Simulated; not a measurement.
# NbO6Ba2Tb, r2SCAN: a self-consistent calculation at fixed positions

Program: an electronic-structure code (development build), plane waves with its own PAW datasets. The cell is a slab in vacuum. It was generated, and needn't be a real material.

## Input

Lengths are in Å, energies in eV and positions fractional. Keys for the starting density, mixing and convergence are left out.

```yaml
crystal:
  lattice:
    - [6.207926, 0.0, 0.0]
    - [3.020875, 5.089764, 0.0]
    - [0.0, 0.0, 20.91424805]
  atoms:
    - { symbol: Nb, position: [0.491999, 0.43639, 0.4064215] }
    - { symbol: O, position: [0.955492, 0.980171, 0.57838562] }
    - { symbol: O, position: [0.594164, 0.157811, 0.46004936] }
    - { symbol: O, position: [0.645251, 0.585869, 0.46349926] }
    - { symbol: O, position: [0.017763, 0.414795, 0.5935785] }
    - { symbol: Ba, position: [0.467319, 0.449507, 0.57956387] }
    - { symbol: Ba, position: [0.131952, 0.14931, 0.46158274] }
    - { symbol: O, position: [0.455084, 0.965459, 0.58482482] }
    - { symbol: O, position: [0.141785, 0.616755, 0.45901035] }
    - { symbol: Tb, position: [0.802704, 0.789944, 0.52227765] }
kpoints:
  mp_grid: { grid: [4, 4, 1], shift: [0.0, 0.5, 0.0] }
magnetization:
  spin_polarized: false
scf:
  occupations: { method: fermi_dirac }
  lower_state_search: standard
hamiltonian:
  pseudopotentials: { kind: paw }
  xc: r2scan
efield:
  axis: 3
  dipole_correction: true
basis:
  ecutwfc: 500
```

## Result

- Free energy: -29858.0049 eV per cell, -2985.8005 eV per atom (its zero depends on the PAW datasets)
- Energy extrapolated to zero smearing: -29857.8504 eV per cell
- Valence electrons: 88
- k-points at the start of the run: 8
- Spin: not polarised

Electrons near each atom are the smooth valence density's integral over a sphere (radii in Å: Nb 1.40, O 0.95, Ba 1.40, Tb 1.40). The spheres may overlap, only waves up to 11 Å⁻¹ are summed, and the values aren't ionic charges.

| Atom | Electrons |
|---|---|
| Nb 1 | 11.60 |
| O 2 | 5.50 |
| O 3 | 5.75 |
| O 4 | 5.67 |
| O 5 | 5.37 |
| Ba 6 | 7.30 |
| Ba 7 | 7.32 |
| O 8 | 5.45 |
| O 9 | 5.61 |
| Tb 10 | 17.01 |

Long-wave Fourier components of the smooth valence density, as its integral over the cell times exp(-iG·r), in electrons:

| h k l | d, Å | Re | Im |
|---|---|---|---|
| 0 0 1 | 20.914 | -79.9 | 2.83 |
| 0 0 2 | 10.457 | 58.6 | -4.71 |
| 0 0 3 | 6.971 | -31.8 | 4.57 |
| 1 0 0 | 5.338 | -5.73 | 10.7 |
| 1 1 0 | 5.261 | -3.51 | 12.6 |
| 0 0 4 | 5.229 | 7.47 | -1.88 |
| 1 0 1 | 5.173 | 2.52 | -4.72 |
| 1 0 -1 | 5.173 | 5.69 | -17.0 |
| 1 1 1 | 5.103 | 6.09 | -18.7 |
| 1 1 -1 | 5.103 | 3.21 | -4.78 |
| 0 1 0 | 5.090 | -7.07 | 4.84 |
| 0 1 1 | 4.945 | 1.97 | 0.02 |
| 0 1 -1 | 4.945 | 8.74 | -12.0 |
| 1 0 2 | 4.755 | 3.24 | 1.30 |

This state isn't known to be the ground state.
